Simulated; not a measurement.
# Tl4Se4, PBE: a self-consistent calculation at fixed positions

Program: an electronic-structure code (development build), plane waves with its own PAW datasets. The cell is strained, with displaced atoms. It was generated, and needn't be a real material.

## Input

Lengths are in Å, energies in eV and positions fractional. Keys for the starting density, mixing and convergence are left out.

```yaml
crystal:
  lattice:
    - [-4.041865, 3.97523, 3.23371]
    - [4.150091, -4.160442, 3.571304]
    - [3.991888, 4.110466, -3.446793]
  atoms:
    - { symbol: Tl, position: [0.232882, 0.199941, 0.987862] }
    - { symbol: Tl, position: [0.788093, 0.781684, 0.051063] }
    - { symbol: Tl, position: [0.750711, 0.196813, 0.507821] }
    - { symbol: Tl, position: [0.173972, 0.726424, 0.421082] }
    - { symbol: Se, position: [0.66638, 0.183701, 0.862111] }
    - { symbol: Se, position: [0.210869, 0.314805, 0.49454] }
    - { symbol: Se, position: [0.304101, 0.873293, 0.13311] }
    - { symbol: Se, position: [0.821367, 0.662342, 0.535721] }
kpoints:
  mp_grid: { grid: [4, 4, 3], shift: [0.5, 0.0, 0.5] }
magnetization:
  spin_polarized: false
scf:
  occupations: { method: fermi_dirac }
  lower_state_search: "off"
hamiltonian:
  pseudopotentials: { kind: paw }
  xc: pbe
basis:
  ecutwfc: 420
```

## Result

- Free energy: -67653.6587 eV per cell, -8456.7073 eV per atom (its zero depends on the PAW datasets)
- Energy extrapolated to zero smearing: -67653.6466 eV per cell
- Valence electrons: 116
- k-points at the start of the run: 24
- Spin: not polarised

Electrons near each atom are the smooth valence density's integral over a sphere (radii in Å: Tl 1.40, Se 1.40). The spheres may overlap, only waves up to 11 Å⁻¹ are summed, and the values aren't ionic charges.

| Atom | Electrons |
|---|---|
| Tl 1 | 11.21 |
| Tl 2 | 11.20 |
| Tl 3 | 11.34 |
| Tl 4 | 11.33 |
| Se 5 | 14.92 |
| Se 6 | 14.83 |
| Se 7 | 15.05 |
| Se 8 | 14.97 |

Long-wave Fourier components of the smooth valence density, as its integral over the cell times exp(-iG·r), in electrons:

| h k l | d, Å | Re | Im |
|---|---|---|---|
| 1 -1 0 | 5.765 | -7.03 | -13.3 |
| 0 0 1 | 5.701 | -8.56 | -4.00 |
| 0 1 -1 | 5.342 | 2.63 | 4.09 |
| 0 1 0 | 5.297 | 9.59 | -3.04 |
| 1 0 -1 | 5.139 | 5.33 | 0.95 |
| 1 0 0 | 5.069 | 5.97 | -1.13 |
| 1 -1 -1 | 4.069 | 1.89 | -5.79 |
| 1 -1 1 | 4.038 | -1.70 | -2.82 |
| 1 1 -1 | 3.398 | 15.8 | -6.46 |
| 1 -2 1 | 3.290 | 35.1 | -7.39 |
| 1 -2 0 | 3.287 | -36.9 | -0.88 |
| 0 1 -2 | 3.228 | -28.2 | -2.10 |
| 0 1 1 | 3.198 | 38.6 | -3.13 |
| 1 0 -2 | 3.189 | 16.2 | 1.98 |

This state isn't known to be the ground state.
